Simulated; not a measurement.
# C2O2N4H8, a composed functional: a self-consistent calculation at fixed positions

Program: an electronic-structure code (development build), plane waves with its own PAW datasets. The cell matches entry 1008775 of the Crystallography Open Database, at 0.996 times its volume per atom.

## Input

Lengths are in Å, energies in eV and positions fractional. Keys for the starting density, mixing and convergence are left out.

```yaml
crystal:
  lattice:
    - [5.56871271, 0.0, 0.0]
    - [0.0, 5.56871271, 0.0]
    - [0.0, 0.0, 4.68586801]
  atoms:
    - { symbol: C, position: [0.0, 0.5, 0.329] }
    - { symbol: C, position: [0.5, 0.0, 0.671] }
    - { symbol: O, position: [0.0, 0.5, 0.597] }
    - { symbol: O, position: [0.5, 0.0, 0.403] }
    - { symbol: "N", position: [0.1455, 0.6455, 0.1791] }
    - { symbol: "N", position: [0.6455, 0.8545, 0.8209] }
    - { symbol: "N", position: [0.8545, 0.3545, 0.1791] }
    - { symbol: "N", position: [0.3545, 0.1455, 0.8209] }
    - { symbol: H, position: [0.2561, 0.7561, 0.2855] }
    - { symbol: H, position: [0.7561, 0.7439, 0.7145] }
    - { symbol: H, position: [0.7439, 0.2439, 0.2855] }
    - { symbol: H, position: [0.2439, 0.2561, 0.7145] }
    - { symbol: H, position: [0.1429, 0.6429, 0.963] }
    - { symbol: H, position: [0.6429, 0.8571, 0.037] }
    - { symbol: H, position: [0.8571, 0.3571, 0.963] }
    - { symbol: H, position: [0.3571, 0.1429, 0.037] }
kpoints:
  mp_grid: { grid: [3, 3, 4], shift: [0.0, 0.0, 0.0] }
magnetization:
  spin_polarized: false
scf:
  occupations: { method: fermi_dirac, width: 0.0259 }
  lower_state_search: "off"
hamiltonian:
  pseudopotentials: { kind: paw }
  xc: { exchange: r2scan, correlation: pbe }
basis:
  ecutwfc: 500
```

## Result

- Free energy: -3311.9805 eV per cell, -206.9988 eV per atom (its zero depends on the PAW datasets)
- Energy extrapolated to zero smearing: -3311.9805 eV per cell
- Valence electrons: 48
- k-points at the start of the run: 9
- Spin: not polarised

Electrons near each atom are the smooth valence density's integral over a sphere (radii in Å: C 1.06, O 0.95, N 1.02, H 0.66). The spheres may overlap, only waves up to 11 Å⁻¹ are summed, and the values aren't ionic charges.

| Atom | Electrons |
|---|---|
| C 1 | 5.62 |
| C 2 | 5.62 |
| O 3 | 6.03 |
| O 4 | 6.03 |
| N 5 | 5.69 |
| N 6 | 5.69 |
| N 7 | 5.69 |
| N 8 | 5.69 |
| H 9 | 0.97 |
| H 10 | 0.97 |
| H 11 | 0.97 |
| H 12 | 0.97 |
| H 13 | 0.95 |
| H 14 | 0.95 |
| H 15 | 0.95 |
| H 16 | 0.95 |

Long-wave Fourier components of the smooth valence density, as its integral over the cell times exp(-iG·r), in electrons:

| h k l | d, Å | Re | Im |
|---|---|---|---|
| 0 0 1 | 4.686 | -1.90 | 0.00 |
| 1 1 0 | 3.938 | -22.5 | 0.00 |
| 1 -1 0 | 3.938 | -22.5 | 0.00 |
| 0 1 1 | 3.585 | 0.00 | 6.76 |
| 0 1 -1 | 3.585 | 0.00 | -6.76 |
| 1 0 1 | 3.585 | 0.00 | -6.76 |
| 1 0 -1 | 3.585 | 0.00 | 6.76 |
| 1 1 1 | 3.015 | 6.40 | -9.79 |
| 1 1 -1 | 3.015 | 6.40 | 9.79 |
| 1 -1 1 | 3.015 | 6.40 | 9.79 |
| 1 -1 -1 | 3.015 | 6.40 | -9.79 |
| 0 2 0 | 2.784 | 6.57 | 0.00 |
| 2 0 0 | 2.784 | 6.57 | 0.00 |
| 1 2 0 | 2.490 | -10.4 | 0.00 |

This state isn't known to be the ground state.
